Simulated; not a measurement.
# Bi4Tb8, r2SCAN: a self-consistent calculation at fixed positions

Program: an electronic-structure code (development build), plane waves with its own PAW datasets. The cell is a known structure type with other elements put in, then strained and with its atoms displaced. It was generated, and needn't be a real material.

## Input

Lengths are in Å, energies in eV and positions fractional. Keys for the starting density, mixing and convergence are left out.

```yaml
crystal:
  lattice:
    - [7.712165, 0.055612, 0.084335]
    - [0.038857, 5.392111, -0.008835]
    - [0.107692, -0.016147, 9.692407]
  atoms:
    - { symbol: Bi, position: [0.257927, 0.257909, 0.110884] }
    - { symbol: Bi, position: [0.277021, 0.775613, 0.607033] }
    - { symbol: Bi, position: [0.756477, 0.269358, 0.404914] }
    - { symbol: Bi, position: [0.75886, 0.766424, 0.888687] }
    - { symbol: Tb, position: [0.864416, 0.218481, 0.073229] }
    - { symbol: Tb, position: [0.664037, 0.763502, 0.570239] }
    - { symbol: Tb, position: [0.335391, 0.249675, 0.438394] }
    - { symbol: Tb, position: [0.128162, 0.775621, 0.937359] }
    - { symbol: Tb, position: [0.978512, 0.225361, 0.684849] }
    - { symbol: Tb, position: [0.529967, 0.733236, 0.15793] }
    - { symbol: Tb, position: [0.470771, 0.267968, 0.833755] }
    - { symbol: Tb, position: [0.029145, 0.763953, 0.332031] }
kpoints:
  mp_grid: { grid: [3, 4, 2], shift: [0.5, 0.0, 0.5] }
magnetization:
  spin_polarized: false
scf:
  occupations: { method: gaussian, width: 0.0364 }
  lower_state_search: standard
hamiltonian:
  pseudopotentials: { kind: paw }
  xc: r2scan
basis:
  ecutwfc: 500
```

## Result

- Free energy: -129260.5912 eV per cell, -10771.7159 eV per atom (its zero depends on the PAW datasets)
- Energy extrapolated to zero smearing: -129260.5681 eV per cell
- Valence electrons: 212
- k-points at the start of the run: 12
- Spin: not polarised

Electrons near each atom are the smooth valence density's integral over a sphere (radii in Å: Bi 1.40, Tb 1.40). The spheres may overlap, only waves up to 11 Å⁻¹ are summed, and the values aren't ionic charges.

| Atom | Electrons |
|---|---|
| Bi 1 | 13.03 |
| Bi 2 | 13.03 |
| Bi 3 | 13.00 |
| Bi 4 | 13.07 |
| Tb 5 | 16.81 |
| Tb 6 | 16.82 |
| Tb 7 | 16.80 |
| Tb 8 | 16.83 |
| Tb 9 | 16.74 |
| Tb 10 | 16.72 |
| Tb 11 | 16.72 |
| Tb 12 | 16.73 |

Long-wave Fourier components of the smooth valence density, as its integral over the cell times exp(-iG·r), in electrons:

| h k l | d, Å | Re | Im |
|---|---|---|---|
| 0 0 1 | 9.691 | 1.58 | 2.02 |
| 1 0 0 | 7.710 | 4.17 | -0.05 |
| 1 0 1 | 6.099 | 3.47 | -0.72 |
| 1 0 -1 | 5.970 | 7.69 | 1.71 |
| 0 1 0 | 5.392 | 8.58 | 0.11 |
| 0 0 2 | 4.845 | 19.6 | -1.74 |
| 0 1 -1 | 4.719 | 0.70 | -3.46 |
| 0 1 1 | 4.704 | 0.42 | 4.59 |
| 1 1 0 | 4.449 | 4.38 | -0.35 |
| 1 -1 0 | 4.389 | 14.2 | 0.77 |
| 1 0 2 | 4.144 | -0.39 | 5.64 |
| 1 0 -2 | 4.062 | -3.13 | -5.61 |
| 1 1 1 | 4.058 | 7.74 | 3.36 |
| 1 1 -1 | 4.028 | 7.21 | 5.16 |

This state isn't known to be the ground state.
